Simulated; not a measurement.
# SeCs2Cl6, LC-ωPBE: a self-consistent calculation at fixed positions

Program: an electronic-structure code (development build), plane waves with its own PAW datasets. The cell is a known structure type with other elements put in, at an estimated volume. It was generated, and needn't be a real material.

## Input

Lengths are in Å, energies in eV and positions fractional. Keys for the starting density, mixing and convergence are left out.

```yaml
crystal:
  lattice:
    - [0.0, 5.254614, 5.254614]
    - [5.254614, 0.0, 5.254614]
    - [5.254614, 5.254614, 0.0]
  atoms:
    - { symbol: Se, position: [0.0, 0.0, 0.0] }
    - { symbol: Cs, position: [0.25, 0.25, 0.25] }
    - { symbol: Cs, position: [0.75, 0.75, 0.75] }
    - { symbol: Cl, position: [0.755, 0.245, 0.245] }
    - { symbol: Cl, position: [0.245, 0.755, 0.245] }
    - { symbol: Cl, position: [0.245, 0.755, 0.755] }
    - { symbol: Cl, position: [0.755, 0.245, 0.755] }
    - { symbol: Cl, position: [0.245, 0.245, 0.755] }
    - { symbol: Cl, position: [0.755, 0.755, 0.245] }
kpoints:
  mp_grid: { grid: [2, 2, 2], shift: [0, 0, 0] }
magnetization:
  spin_polarized: false
scf:
  occupations: { method: fermi_dirac }
hamiltonian:
  pseudopotentials: { kind: paw }
  xc: lc_wpbe
basis:
  ecutwfc: 420
```

## Result

The hybrid ran on the mesh above. Its free energy and density were then corrected to a 3×3×3 mesh, by adding the change that a PBE run showed between the two meshes.

- Free energy: -23302.5893 eV per cell, -2589.1766 eV per atom (its zero depends on the PAW datasets)
- Valence electrons: 76
- k-points at the start of the run: 3
- Spin: not polarised

Electrons near each atom are the smooth valence density's integral over a sphere (radii in Å: Se 1.40, Cs 1.40, Cl 1.28). The spheres may overlap, only waves up to 11 Å⁻¹ are summed, and the values aren't ionic charges.

| Atom | Electrons |
|---|---|
| Se 1 | 14.27 |
| Cs 2 | 6.68 |
| Cs 3 | 6.68 |
| Cl 4 | 6.14 |
| Cl 5 | 6.14 |
| Cl 6 | 6.14 |
| Cl 7 | 6.14 |
| Cl 8 | 6.14 |
| Cl 9 | 6.14 |

Long-wave Fourier components of the smooth valence density, as its integral over the cell times exp(-iG·r), in electrons:

| h k l | d, Å | Re | Im |
|---|---|---|---|
| 0 0 1 | 6.067 | 15.1 | 0.00 |
| 0 1 0 | 6.067 | 15.1 | 0.00 |
| 1 0 0 | 6.067 | 15.1 | 0.00 |
| 1 1 1 | 6.067 | 15.1 | 0.00 |
| 0 1 1 | 5.255 | 12.7 | 0.00 |
| 1 0 1 | 5.255 | 12.7 | 0.00 |
| 1 1 0 | 5.255 | 12.7 | 0.00 |
| 1 1 2 | 3.716 | 11.2 | 0.00 |
| 1 -1 0 | 3.716 | 11.2 | 0.00 |
| 0 1 -1 | 3.716 | 11.2 | 0.00 |
| 1 0 -1 | 3.716 | 11.2 | 0.00 |
| 1 2 1 | 3.716 | 11.2 | 0.00 |
| 2 1 1 | 3.716 | 11.2 | 0.00 |
| 1 -1 1 | 3.169 | 10.6 | 0.00 |

This state isn't known to be the ground state.
